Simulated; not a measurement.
# PdMg, a composed functional: a self-consistent calculation at fixed positions

Program: an electronic-structure code (development build), plane waves with its own PAW datasets. The cell is a known structure type with other elements put in, at an estimated volume. It was generated, and needn't be a real material.

## Input

Lengths are in Å, energies in eV and positions fractional. Keys for the starting density, mixing and convergence are left out.

```yaml
crystal:
  lattice:
    - [2.998134, 0.0, 0.0]
    - [0.0, 2.998134, 0.0]
    - [0.0, 0.0, 2.998134]
  atoms:
    - { symbol: Pd, position: [0.0, 0.0, 0.0] }
    - { symbol: Mg, position: [0.5, 0.5, 0.5] }
kpoints:
  mp_grid: { grid: [6, 6, 6], shift: [0.5, 0.5, 0.5] }
magnetization:
  spin_polarized: false
scf:
  occupations: { method: fermi_dirac, width: 0.1183 }
  lower_state_search: "off"
hamiltonian:
  pseudopotentials: { kind: paw }
  xc: { exchange: { slater: 0.19, b88: 0.81 }, correlation: pbe }
basis:
  ecutwfc: 420
```

## Result

- Free energy: -8873.1998 eV per cell, -4436.5999 eV per atom (its zero depends on the PAW datasets)
- Energy extrapolated to zero smearing: -8873.1851 eV per cell
- Valence electrons: 28
- k-points at the start of the run: 10
- Spin: not polarised

Electrons near each atom are the smooth valence density's integral over a sphere (radii in Å: Pd 1.40, Mg 1.40). The spheres may overlap, only waves up to 11 Å⁻¹ are summed, and the values aren't ionic charges.

| Atom | Electrons |
|---|---|
| Pd 1 | 17.57 |
| Mg 2 | 9.60 |

Long-wave Fourier components of the smooth valence density, as its integral over the cell times exp(-iG·r), in electrons:

| h k l | d, Å | Re | Im |
|---|---|---|---|
| 0 0 1 | 2.998 | 4.52 | 0.00 |
| 0 1 0 | 2.998 | 4.52 | 0.00 |
| 1 0 0 | 2.998 | 4.52 | 0.00 |
| 0 1 1 | 2.120 | 13.9 | 0.00 |
| 0 1 -1 | 2.120 | 13.9 | 0.00 |
| 1 0 1 | 2.120 | 13.9 | 0.00 |
| 1 0 -1 | 2.120 | 13.9 | 0.00 |
| 1 1 0 | 2.120 | 13.9 | 0.00 |
| 1 -1 0 | 2.120 | 13.9 | 0.00 |
| 1 1 1 | 1.731 | 0.56 | 0.00 |
| 1 1 -1 | 1.731 | 0.56 | 0.00 |
| 1 -1 1 | 1.731 | 0.56 | 0.00 |
| 1 -1 -1 | 1.731 | 0.56 | 0.00 |
| 0 0 2 | 1.499 | 8.77 | 0.00 |

This state isn't known to be the ground state.
